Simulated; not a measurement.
# Te2Tm2, PBE: a self-consistent calculation at fixed positions

Program: an electronic-structure code (development build), plane waves with its own PAW datasets. The cell matches entry 1539394 of the Crystallography Open Database, at 0.967 times its volume per atom.

## Input

Lengths are in Å, energies in eV and positions fractional. Keys for the starting density, mixing and convergence are left out.

```yaml
crystal:
  lattice:
    - [0.0, 3.13377834, 3.13377834]
    - [6.26755668, 0.0, 6.26755668]
    - [3.13377834, 3.13377834, 0.0]
  atoms:
    - { symbol: Te, position: [0.0, 0.0, 0.0] }
    - { symbol: Te, position: [0.0, 0.5, 0.0] }
    - { symbol: Tm, position: [0.5, 0.25, 0.5], spin: 2, spin_axis: [0.53452, 0.80178, 0.26726] }
    - { symbol: Tm, position: [0.5, 0.75, 0.5], spin: 2, spin_axis: [-0.8165, -0.40825, 0.40825] }
kpoints:
  mp_grid: { grid: [5, 3, 5], shift: [0.5, 0.5, 0.5] }
magnetization:
  noncollinear: true
  spin_orbit: false
scf:
  occupations: { method: fermi_dirac }
hamiltonian:
  pseudopotentials: { kind: paw }
  xc: pbe
basis:
  ecutwfc: 420
```

## Result

- Free energy: -39789.4041 eV per cell, -9947.3510 eV per atom (its zero depends on the PAW datasets)
- Energy extrapolated to zero smearing: -39789.1827 eV per cell
- Valence electrons: 78
- k-points at the start of the run: 24
- Spin: spinor wavefunctions
- Total spin moment of the cell: about (-0.8, 1.1, 1.8) μB

Electrons near each atom are the smooth valence density's integral over a sphere (radii in Å: Te 1.40, Tm 1.40). The spheres may overlap, only waves up to 11 Å⁻¹ are summed, and the values aren't ionic charges. The spin moments are the program's own, under a smooth weight round each atom that overlaps its neighbours', so an atom can show some of a neighbour's spin and they needn't add up to the total.

| Atom | Electrons | Spin moment (x, y, z), μB |
|---|---|---|
| Te 1 | 14.35 | 0.00, 0.00, 0.00 |
| Te 2 | 14.35 | 0.00, 0.00, 0.00 |
| Tm 3 | 20.87 | -0.39, 0.54, 0.93 |
| Tm 4 | 20.87 | -0.38, 0.54, 0.92 |

Long-wave Fourier components of the smooth valence density, as its integral over the cell times exp(-iG·r), in electrons:

| h k l | d, Å | Re | Im |
|---|---|---|---|
| 0 0 1 | 3.619 | -12.8 | 0.00 |
| 0 2 0 | 3.619 | -12.8 | 0.00 |
| 1 0 0 | 3.619 | -12.8 | 0.00 |
| 1 2 1 | 3.619 | -12.8 | 0.00 |
| 0 2 1 | 3.134 | 51.9 | 0.00 |
| 1 0 1 | 3.134 | 51.9 | 0.00 |
| 1 2 0 | 3.134 | 51.9 | 0.00 |
| 1 4 1 | 2.216 | 39.3 | 0.00 |
| 2 2 1 | 2.216 | 39.3 | 0.00 |
| 0 2 -1 | 2.216 | 39.3 | 0.00 |
| 1 0 -1 | 2.216 | 39.3 | 0.00 |
| 1 2 2 | 2.216 | 39.3 | 0.00 |
| 1 -2 0 | 2.216 | 39.3 | 0.00 |
| 0 2 2 | 1.890 | -11.2 | 0.00 |

This state isn't known to be the ground state. An open f shell has many self-consistent states, and a run often ends in a higher one.
